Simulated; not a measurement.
# La3Sn7Ru2, r2SCAN: a self-consistent calculation at fixed positions

Program: an electronic-structure code (development build), plane waves with its own PAW datasets. The cell is a known structure type with other elements put in, then strained and with its atoms displaced. It was generated, and needn't be a real material.

## Input

Lengths are in Å, energies in eV and positions fractional. Keys for the starting density, mixing and convergence are left out.

```yaml
crystal:
  lattice:
    - [4.712441, -0.000286, 0.000213]
    - [2.357081, -14.175238, -0.001351]
    - [-0.000214, -0.000486, -4.726303]
  atoms:
    - { symbol: La, position: [0.168047, 0.647177, 0.014318] }
    - { symbol: La, position: [0.797546, 0.381893, 0.032258] }
    - { symbol: Sn, position: [0.098859, 0.829852, 0.510906] }
    - { symbol: Sn, position: [0.906121, 0.186021, 0.492893] }
    - { symbol: La, position: [0.453398, 0.995849, 0.50299] }
    - { symbol: Sn, position: [0.992844, 0.979251, 0.016378] }
    - { symbol: Sn, position: [0.291057, 0.437304, 0.451574] }
    - { symbol: Sn, position: [0.740481, 0.575794, 0.519228] }
    - { symbol: Sn, position: [0.389932, 0.188964, 0.028894] }
    - { symbol: Sn, position: [0.57253, 0.828043, 0.980937] }
    - { symbol: Ru, position: [0.330337, 0.247971, 0.526649] }
    - { symbol: Ru, position: [0.626338, 0.751888, 0.472016] }
kpoints:
  mp_grid: { grid: [4, 2, 4], shift: [0.5, 0.5, 0.0] }
magnetization:
  spin_polarized: false
scf:
  occupations: { method: fermi_dirac }
  lower_state_search: "off"
hamiltonian:
  pseudopotentials: { kind: paw }
  xc: r2scan
basis:
  ecutwfc: 500
```

## Result

- Free energy: -72851.8703 eV per cell, -6070.9892 eV per atom (its zero depends on the PAW datasets)
- Energy extrapolated to zero smearing: -72851.7400 eV per cell
- Valence electrons: 163
- k-points at the start of the run: 16
- Spin: not polarised

Electrons near each atom are the smooth valence density's integral over a sphere (radii in Å: La 1.40, Sn 1.40, Ru 1.40). The spheres may overlap, only waves up to 11 Å⁻¹ are summed, and the values aren't ionic charges.

| Atom | Electrons |
|---|---|
| La 1 | 8.11 |
| La 2 | 8.13 |
| Sn 3 | 12.43 |
| Sn 4 | 12.46 |
| La 5 | 8.23 |
| Sn 6 | 12.25 |
| Sn 7 | 12.32 |
| Sn 8 | 12.37 |
| Sn 9 | 12.40 |
| Sn 10 | 12.42 |
| Ru 11 | 15.47 |
| Ru 12 | 15.37 |

Long-wave Fourier components of the smooth valence density, as its integral over the cell times exp(-iG·r), in electrons:

| h k l | d, Å | Re | Im |
|---|---|---|---|
| 0 1 0 | 14.175 | 9.04 | 3.13 |
| 0 2 0 | 7.088 | -25.1 | 5.89 |
| 0 0 1 | 4.726 | -29.7 | -5.51 |
| 0 3 0 | 4.725 | -20.8 | 8.92 |
| 1 1 0 | 4.649 | -16.4 | -4.66 |
| 1 0 0 | 4.649 | -9.40 | -5.10 |
| 0 1 1 | 4.484 | 11.6 | 3.50 |
| 0 1 -1 | 4.483 | 15.0 | -1.02 |
| 1 2 0 | 4.217 | 21.0 | 1.55 |
| 1 -1 0 | 4.217 | 23.5 | -2.52 |
| 0 2 1 | 3.933 | 14.5 | 2.28 |
| 0 2 -1 | 3.932 | 12.5 | 5.45 |
| 1 3 0 | 3.624 | 15.0 | 9.05 |
| 1 -2 0 | 3.624 | 10.0 | 4.02 |

This state isn't known to be the ground state.
